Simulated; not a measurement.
# H6Ag2Cd4Au2, a composed functional: a self-consistent calculation at fixed positions

Program: an electronic-structure code (development build), plane waves with its own PAW datasets. The cell is a stack of two films. It was generated, and needn't be a real material.

## Input

Lengths are in Å, energies in eV and positions fractional. Keys for the starting density, mixing and convergence are left out.

```yaml
crystal:
  lattice:
    - [3.883425, 0.008194, -0.006111]
    - [1.934616, -3.353201, -0.008568]
    - [-0.023795, 0.024781, 15.099077]
  atoms:
    - { symbol: H, position: [0.35272, 0.838241, 0.047277] }
    - { symbol: H, position: [0.689624, 0.173246, 0.139997] }
    - { symbol: H, position: [0.695841, 0.164021, 0.069348] }
    - { symbol: H, position: [0.015265, 0.504914, 0.161727] }
    - { symbol: H, position: [0.032014, 0.502672, 0.022559] }
    - { symbol: H, position: [0.354788, 0.841266, 0.117698] }
    - { symbol: Ag, position: [0.50383, 0.207705, 0.534671] }
    - { symbol: Ag, position: [0.840533, 0.540018, 0.93195] }
    - { symbol: Cd, position: [0.507973, 0.203096, 0.238344] }
    - { symbol: Cd, position: [0.846733, 0.531183, 0.636667] }
    - { symbol: Cd, position: [0.167829, 0.876337, 0.43695] }
    - { symbol: Cd, position: [0.503672, 0.207915, 0.832177] }
    - { symbol: Au, position: [0.842405, 0.538585, 0.337616] }
    - { symbol: Au, position: [0.164477, 0.879721, 0.733781] }
kpoints:
  mp_grid: { grid: [5, 5, 2], shift: [0.0, 0.5, 0.0] }
magnetization:
  spin_polarized: false
scf:
  occupations: { method: fermi_dirac }
  lower_state_search: "off"
hamiltonian:
  pseudopotentials: { kind: paw }
  xc:
    exchange: { pbe: { weight: 1.0, kappa: 0.946, mu: 0.2139 } }
    correlation: lyp
basis:
  ecutwfc: 420
```

## Result

- Free energy: -74514.5641 eV per cell, -5322.4689 eV per atom (its zero depends on the PAW datasets)
- Energy extrapolated to zero smearing: -74514.5145 eV per cell
- Valence electrons: 162
- k-points at the start of the run: 26
- Spin: not polarised

Electrons near each atom are the smooth valence density's integral over a sphere (radii in Å: H 0.66, Ag 1.40, Cd 1.40, Au 1.40). The spheres may overlap, only waves up to 11 Å⁻¹ are summed, and the values aren't ionic charges.

| Atom | Electrons |
|---|---|
| H 1 | 0.59 |
| H 2 | 0.72 |
| H 3 | 0.56 |
| H 4 | 0.56 |
| H 5 | 0.69 |
| H 6 | 0.60 |
| Ag 7 | 18.21 |
| Ag 8 | 18.25 |
| Cd 9 | 18.94 |
| Cd 10 | 18.95 |
| Cd 11 | 18.95 |
| Cd 12 | 18.94 |
| Au 13 | 17.99 |
| Au 14 | 18.01 |

Long-wave Fourier components of the smooth valence density, as its integral over the cell times exp(-iG·r), in electrons:

| h k l | d, Å | Re | Im |
|---|---|---|---|
| 0 0 1 | 15.099 | -28.0 | 16.1 |
| 0 0 2 | 7.550 | -13.2 | 21.8 |
| 0 0 3 | 5.033 | -1.03 | 15.4 |
| 0 0 4 | 3.775 | 3.15 | 7.03 |
| 1 0 0 | 3.368 | -5.94 | 11.8 |
| 0 1 0 | 3.357 | -8.67 | -12.6 |
| 1 1 0 | 3.356 | -13.8 | 5.74 |
| 1 0 -1 | 3.288 | -6.46 | 3.52 |
| 1 0 1 | 3.286 | -2.41 | 15.2 |
| 0 1 -1 | 3.280 | -3.19 | -5.07 |
| 1 1 -1 | 3.279 | -14.9 | -0.96 |
| 0 1 1 | 3.275 | -12.4 | -5.92 |
| 1 1 1 | 3.273 | -5.11 | 4.23 |
| 1 0 -2 | 3.077 | 7.41 | -1.08 |

This state isn't known to be the ground state.
